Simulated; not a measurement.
# YTi, a composed functional: a self-consistent calculation at fixed positions

Program: an electronic-structure code (development build), plane waves with its own PAW datasets. The cell is a known structure type with other elements put in, then strained and with its atoms displaced. It was generated, and needn't be a real material.

## Input

Lengths are in Å, energies in eV and positions fractional. Keys for the starting density, mixing and convergence are left out.

```yaml
crystal:
  lattice:
    - [3.422881, -0.031685, 0.056097]
    - [-0.031685, 3.558113, 0.014211]
    - [0.056097, 0.014211, 3.598154]
  atoms:
    - { symbol: "Y", position: [0.989631, 0.991095, 0.029265] }
    - { symbol: Ti, position: [0.4783, 0.400384, 0.42335] }
kpoints:
  mp_grid: { grid: [5, 5, 5], shift: [0.0, 0.5, 0.0] }
magnetization:
  spin_polarized: false
scf:
  occupations: { method: fermi_dirac, width: 0.0518 }
  lower_state_search: "off"
hamiltonian:
  pseudopotentials: { kind: paw }
  xc: { exchange: r2scan, correlation: pbe }
basis:
  ecutwfc: 500
```

## Result

- Free energy: -6361.7286 eV per cell, -3180.8643 eV per atom (its zero depends on the PAW datasets)
- Energy extrapolated to zero smearing: -6361.7137 eV per cell
- Valence electrons: 23
- k-points at the start of the run: 63
- Spin: not polarised

Electrons near each atom are the smooth valence density's integral over a sphere (radii in Å: Y 1.40, Ti 1.40). The spheres may overlap, only waves up to 11 Å⁻¹ are summed, and the values aren't ionic charges.

| Atom | Electrons |
|---|---|
| Y 1 | 9.15 |
| Ti 2 | 10.82 |

Long-wave Fourier components of the smooth valence density, as its integral over the cell times exp(-iG·r), in electrons:

| h k l | d, Å | Re | Im |
|---|---|---|---|
| 0 0 1 | 3.597 | -1.08 | -5.00 |
| 0 1 0 | 3.558 | -0.38 | -4.44 |
| 1 0 0 | 3.421 | -1.88 | -0.69 |
| 0 1 1 | 2.540 | 6.93 | 5.02 |
| 1 0 1 | 2.519 | 9.16 | 3.09 |
| 0 1 -1 | 2.519 | 10.1 | 1.87 |
| 1 -1 0 | 2.489 | 9.45 | -2.83 |
| 1 1 0 | 2.444 | 8.28 | 4.61 |
| 1 0 -1 | 2.440 | 9.49 | -1.05 |
| 1 -1 1 | 2.064 | -1.96 | -0.47 |
| 1 1 1 | 2.049 | 1.44 | -4.74 |
| 1 -1 -1 | 2.030 | 0.18 | 4.50 |
| 1 1 -1 | 1.995 | -1.84 | -0.48 |
| 0 0 2 | 1.798 | 4.62 | 2.72 |

This state isn't known to be the ground state.
